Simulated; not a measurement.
# Ge4Cl4Te4, r2SCAN: a self-consistent calculation at fixed positions

Program: an electronic-structure code (development build), plane waves with its own PAW datasets. The cell is a known structure type with other elements put in, at an estimated volume. It was generated, and needn't be a real material.

## Input

Lengths are in Å, energies in eV and positions fractional. Keys for the starting density, mixing and convergence are left out.

```yaml
crystal:
  lattice:
    - [5.810125, 0.0, 0.0]
    - [0.0, 14.362486, 0.0]
    - [0.0, 0.0, 4.052791]
  atoms:
    - { symbol: Ge, position: [0.0208, 0.3135, 0.0] }
    - { symbol: Ge, position: [0.9792, 0.6865, 0.0] }
    - { symbol: Ge, position: [0.5208, 0.1865, 0.5] }
    - { symbol: Ge, position: [0.4792, 0.8135, 0.5] }
    - { symbol: Cl, position: [0.2636, 0.428, 0.0] }
    - { symbol: Cl, position: [0.7364, 0.572, 0.0] }
    - { symbol: Cl, position: [0.7636, 0.072, 0.5] }
    - { symbol: Cl, position: [0.2364, 0.928, 0.5] }
    - { symbol: Te, position: [0.245, 0.1563, 0.0] }
    - { symbol: Te, position: [0.755, 0.8437, 0.0] }
    - { symbol: Te, position: [0.745, 0.3437, 0.5] }
    - { symbol: Te, position: [0.255, 0.6563, 0.5] }
kpoints:
  mp_grid: { grid: [3, 2, 5], shift: [0.0, 0.5, 0.5] }
magnetization:
  spin_polarized: false
scf:
  occupations: { method: fermi_dirac }
  lower_state_search: "off"
hamiltonian:
  pseudopotentials: { kind: paw }
  xc: r2scan
basis:
  ecutwfc: 500
```

## Result

- Free energy: -49527.1179 eV per cell, -4127.2598 eV per atom (its zero depends on the PAW datasets)
- Energy extrapolated to zero smearing: -49526.9581 eV per cell
- Valence electrons: 148
- k-points at the start of the run: 6
- Spin: not polarised

Electrons near each atom are the smooth valence density's integral over a sphere (radii in Å: Ge 1.40, Cl 1.28, Te 1.40). The spheres may overlap, only waves up to 11 Å⁻¹ are summed, and the values aren't ionic charges.

| Atom | Electrons |
|---|---|
| Ge 1 | 13.09 |
| Ge 2 | 13.09 |
| Ge 3 | 13.09 |
| Ge 4 | 13.09 |
| Cl 5 | 6.25 |
| Cl 6 | 6.25 |
| Cl 7 | 6.25 |
| Cl 8 | 6.25 |
| Te 9 | 14.18 |
| Te 10 | 14.18 |
| Te 11 | 14.18 |
| Te 12 | 14.18 |

Long-wave Fourier components of the smooth valence density, as its integral over the cell times exp(-iG·r), in electrons:

| h k l | d, Å | Re | Im |
|---|---|---|---|
| 0 2 0 | 7.181 | -42.2 | 0.00 |
| 1 1 0 | 5.386 | -15.9 | 0.00 |
| 1 -1 0 | 5.386 | -15.9 | 0.00 |
| 1 2 0 | 4.517 | -24.8 | 0.00 |
| 1 -2 0 | 4.517 | 24.8 | 0.00 |
| 0 1 1 | 3.901 | -8.36 | 0.00 |
| 0 1 -1 | 3.901 | -8.36 | 0.00 |
| 1 3 0 | 3.695 | 38.1 | 0.00 |
| 1 -3 0 | 3.695 | 38.1 | 0.00 |
| 0 4 0 | 3.591 | -35.4 | 0.00 |
| 1 0 1 | 3.324 | 40.2 | 0.00 |
| 1 0 -1 | 3.324 | 40.2 | 0.00 |
| 1 1 1 | 3.238 | -44.8 | 0.00 |
| 1 1 -1 | 3.238 | -44.8 | 0.00 |

This state isn't known to be the ground state.
